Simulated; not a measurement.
# SmO, PBE +U with spin-orbit coupling: a self-consistent calculation at fixed positions

Program: an electronic-structure code (development build), plane waves with its own PAW datasets. The cell is a known structure type with other elements put in, at an estimated volume. It was generated, and needn't be a real material.

## Input

Lengths are in Å, energies in eV and positions fractional. Keys for the starting density, mixing and convergence are left out.

```yaml
crystal:
  lattice:
    - [0.0, 2.58061353, 2.58061353]
    - [2.58061353, 0.0, 2.58061353]
    - [2.58061353, 2.58061353, 0.0]
  atoms:
    - { symbol: Sm, position: [0.0, 0.0, 0.0] }
    - { symbol: O, position: [0.5, 0.5, 0.5] }
kpoints:
  mp_grid: { grid: [6, 6, 6], shift: [0.0, 0.0, 0.0] }
magnetization:
  noncollinear: true
  spin_orbit: true
scf:
  occupations: { method: fermi_dirac, width: 0.0284 }
hamiltonian:
  pseudopotentials: { kind: paw_fr }
  xc: pbe
  hubbard:
    projectors: all-electron-ortho-atomic
    sites: [{ species: Sm, l: f, u: 6.7, j: 0.83 }]
basis:
  ecutwfc: 420
```

## Result

- Free energy: -8822.1512 eV per cell, -4411.0756 eV per atom (its zero depends on the PAW datasets)
- Energy extrapolated to zero smearing: -8822.1511 eV per cell
- Valence electrons: 22
- k-points at the start of the run: 16
- Spin: spinor wavefunctions, with every site's spin moment under 0.01 μB

Electrons near each atom are the smooth valence density's integral over a sphere (radii in Å: Sm 1.40, O 0.95). The spheres may overlap, only waves up to 11 Å⁻¹ are summed, and the values aren't ionic charges.

| Atom | Electrons |
|---|---|
| Sm 1 | 13.88 |
| O 2 | 5.62 |

Eigenvalues of the Hubbard occupation matrices (spin and orbital together):

- Sm 1 4f: 0.00 0.00 0.00 0.00 0.00 0.00 0.01 0.01 0.98 0.98 0.99 0.99 0.99 0.99

Long-wave Fourier components of the smooth valence density, as its integral over the cell times exp(-iG·r), in electrons:

| h k l | d, Å | Re | Im |
|---|---|---|---|
| 0 0 1 | 2.980 | 4.29 | 0.00 |
| 0 1 0 | 2.980 | 4.29 | 0.00 |
| 1 0 0 | 2.980 | 4.29 | 0.00 |
| 1 1 1 | 2.980 | 4.29 | 0.00 |
| 0 1 1 | 2.581 | 11.7 | 0.00 |
| 1 0 1 | 2.581 | 11.7 | 0.00 |
| 1 1 0 | 2.581 | 11.7 | 0.00 |
| 0 1 -1 | 1.825 | 6.97 | 0.00 |
| 1 0 -1 | 1.825 | 6.97 | 0.00 |
| 1 1 2 | 1.825 | 6.97 | 0.00 |
| 1 2 1 | 1.825 | 6.97 | 0.00 |
| 1 -1 0 | 1.825 | 6.97 | 0.00 |
| 2 1 1 | 1.825 | 6.97 | 0.00 |
| 0 1 2 | 1.556 | 1.15 | 0.00 |

A later search on this cell and these settings reached a state 567 meV per atom lower, so the state above isn't the ground state. An open f shell has many self-consistent states, and a run often ends in a higher one.
